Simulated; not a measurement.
# Mn2O4, r2SCAN: a self-consistent calculation at fixed positions

Program: an electronic-structure code (development build), plane waves with its own PAW datasets. The cell is a known structure type with other elements put in, at an estimated volume. It was generated, and needn't be a real material.

## Input

Lengths are in Å, energies in eV and positions fractional. Keys for the starting density, mixing and convergence are left out.

```yaml
crystal:
  lattice:
    - [4.50336815, 0.0, 0.0]
    - [0.0, 4.50336815, 0.0]
    - [0.0, 0.0, 2.9602966]
  atoms:
    - { symbol: Mn, position: [0.0, 0.0, 0.0], spin: 3.0 }
    - { symbol: Mn, position: [0.5, 0.5, 0.5], spin: -3.0 }
    - { symbol: O, position: [0.304, 0.304, 0.0] }
    - { symbol: O, position: [0.696, 0.696, 0.0] }
    - { symbol: O, position: [0.804, 0.196, 0.5] }
    - { symbol: O, position: [0.196, 0.804, 0.5] }
kpoints:
  mp_grid: { grid: [4, 4, 6], shift: [0.0, 0.0, 0.0] }
magnetization:
  spin_polarized: true
scf:
  occupations: { method: fermi_dirac, width: 0.024 }
hamiltonian:
  pseudopotentials: { kind: paw }
  xc: r2scan
basis:
  ecutwfc: 500
```

## Result

- Free energy: -10083.6286 eV per cell, -1680.6048 eV per atom (its zero depends on the PAW datasets)
- Energy extrapolated to zero smearing: -10083.6286 eV per cell
- Valence electrons: 54
- k-points at the start of the run: 28
- Spin: collinear
- Total spin moment of the cell: about 0.0 μB

Electrons near each atom are the smooth valence density's integral over a sphere (radii in Å: Mn 1.40, O 0.95). The spheres may overlap, only waves up to 11 Å⁻¹ are summed, and the values aren't ionic charges. The spin moments are the program's own, from other spheres that don't overlap.

| Atom | Electrons | Spin moment, μB |
|---|---|---|
| Mn 1 | 15.33 | 2.52 |
| Mn 2 | 15.33 | -2.52 |
| O 3 | 5.71 | -0.03 |
| O 4 | 5.71 | -0.03 |
| O 5 | 5.71 | 0.03 |
| O 6 | 5.71 | 0.03 |

Long-wave Fourier components of the smooth valence density, as its integral over the cell times exp(-iG·r), in electrons:

| h k l | d, Å | Re | Im |
|---|---|---|---|
| 1 1 0 | 3.184 | 22.9 | 0.00 |
| 1 -1 0 | 3.184 | 22.9 | 0.00 |
| 0 1 1 | 2.474 | 12.7 | 0.00 |
| 0 1 -1 | 2.474 | 12.7 | 0.00 |
| 1 0 1 | 2.474 | 12.7 | 0.00 |
| 1 0 -1 | 2.474 | 12.7 | 0.00 |
| 0 2 0 | 2.252 | 5.80 | 0.00 |
| 2 0 0 | 2.252 | 5.80 | 0.00 |
| 1 1 1 | 2.168 | -11.9 | 0.00 |
| 1 1 -1 | 2.168 | -11.9 | 0.00 |
| 1 -1 1 | 2.168 | 11.9 | 0.00 |
| 1 -1 -1 | 2.168 | 11.9 | 0.00 |
| 1 2 0 | 2.014 | 7.24 | 0.00 |
| 1 -2 0 | 2.014 | -7.24 | 0.00 |

This state isn't known to be the ground state.
